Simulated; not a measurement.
# Cr6Yb2, r2SCAN: a self-consistent calculation at fixed positions

Program: an electronic-structure code (development build), plane waves with its own PAW datasets. The cell is a known structure type with other elements put in, at an estimated volume. It was generated, and needn't be a real material.

## Input

Lengths are in Å, energies in eV and positions fractional. Keys for the starting density, mixing and convergence are left out.

```yaml
crystal:
  lattice:
    - [3.03051583, 4.52977451, 0.0]
    - [3.03051583, -4.52977451, 0.0]
    - [0.0, 0.0, -4.09160161]
  atoms:
    - { symbol: Cr, position: [0.8249, 0.1751, 0.75], spin: 3.0 }
    - { symbol: Cr, position: [0.1751, 0.8249, 0.25], spin: -3.0 }
    - { symbol: Cr, position: [0.3079, 0.1179, 0.75], spin: 3.0 }
    - { symbol: Cr, position: [0.6921, 0.8821, 0.25], spin: -3.0 }
    - { symbol: Cr, position: [0.1179, 0.3079, 0.25], spin: 3.0 }
    - { symbol: Cr, position: [0.8821, 0.6921, 0.75], spin: -3.0 }
    - { symbol: Yb, position: [0.3679, 0.6321, 0.75], spin: 1.0 }
    - { symbol: Yb, position: [0.6321, 0.3679, 0.25], spin: -1.0 }
kpoints:
  mp_grid: { grid: [4, 4, 5], shift: [0.0, 0.0, 0.5] }
magnetization:
  spin_polarized: true
scf:
  occupations: { method: gaussian, width: 0.0203 }
hamiltonian:
  pseudopotentials: { kind: paw }
  xc: r2scan
basis:
  ecutwfc: 500
```

## Result

- Free energy: -47901.4128 eV per cell, -5987.6766 eV per atom (its zero depends on the PAW datasets)
- Energy extrapolated to zero smearing: -47901.4121 eV per cell
- Valence electrons: 132
- k-points at the start of the run: 30
- Spin: collinear
- Total spin moment of the cell: about -6.8 μB

Electrons near each atom are the smooth valence density's integral over a sphere (radii in Å: Cr 1.40, Yb 1.40). The spheres may overlap, only waves up to 11 Å⁻¹ are summed, and the values aren't ionic charges. The spin moments are the program's own, from other spheres that don't overlap.

| Atom | Electrons | Spin moment, μB |
|---|---|---|
| Cr 1 | 13.68 | 2.74 |
| Cr 2 | 13.68 | 2.74 |
| Cr 3 | 13.69 | -2.74 |
| Cr 4 | 13.69 | -2.74 |
| Cr 5 | 13.69 | -2.74 |
| Cr 6 | 13.69 | -2.74 |
| Yb 7 | 22.66 | -0.37 |
| Yb 8 | 22.66 | -0.37 |

Long-wave Fourier components of the smooth valence density, as its integral over the cell times exp(-iG·r), in electrons:

| h k l | d, Å | Re | Im |
|---|---|---|---|
| 0 1 0 | 5.038 | -7.75 | 0.00 |
| 1 0 0 | 5.038 | -7.75 | 0.00 |
| 1 -1 0 | 4.530 | -0.12 | 0.00 |
| 0 1 1 | 3.176 | -12.8 | 0.00 |
| 0 1 -1 | 3.176 | 12.8 | 0.00 |
| 1 0 1 | 3.176 | 12.8 | 0.00 |
| 1 0 -1 | 3.176 | -12.8 | 0.00 |
| 1 -1 1 | 3.036 | -13.0 | 0.00 |
| 1 -1 -1 | 3.036 | 13.0 | 0.00 |
| 1 1 0 | 3.030 | 18.1 | 0.00 |
| 1 -2 0 | 2.703 | 5.36 | 0.00 |
| 2 -1 0 | 2.703 | 5.36 | 0.00 |
| 0 2 0 | 2.519 | -23.1 | 0.00 |
| 2 0 0 | 2.519 | -23.1 | 0.00 |

This state isn't known to be the ground state.
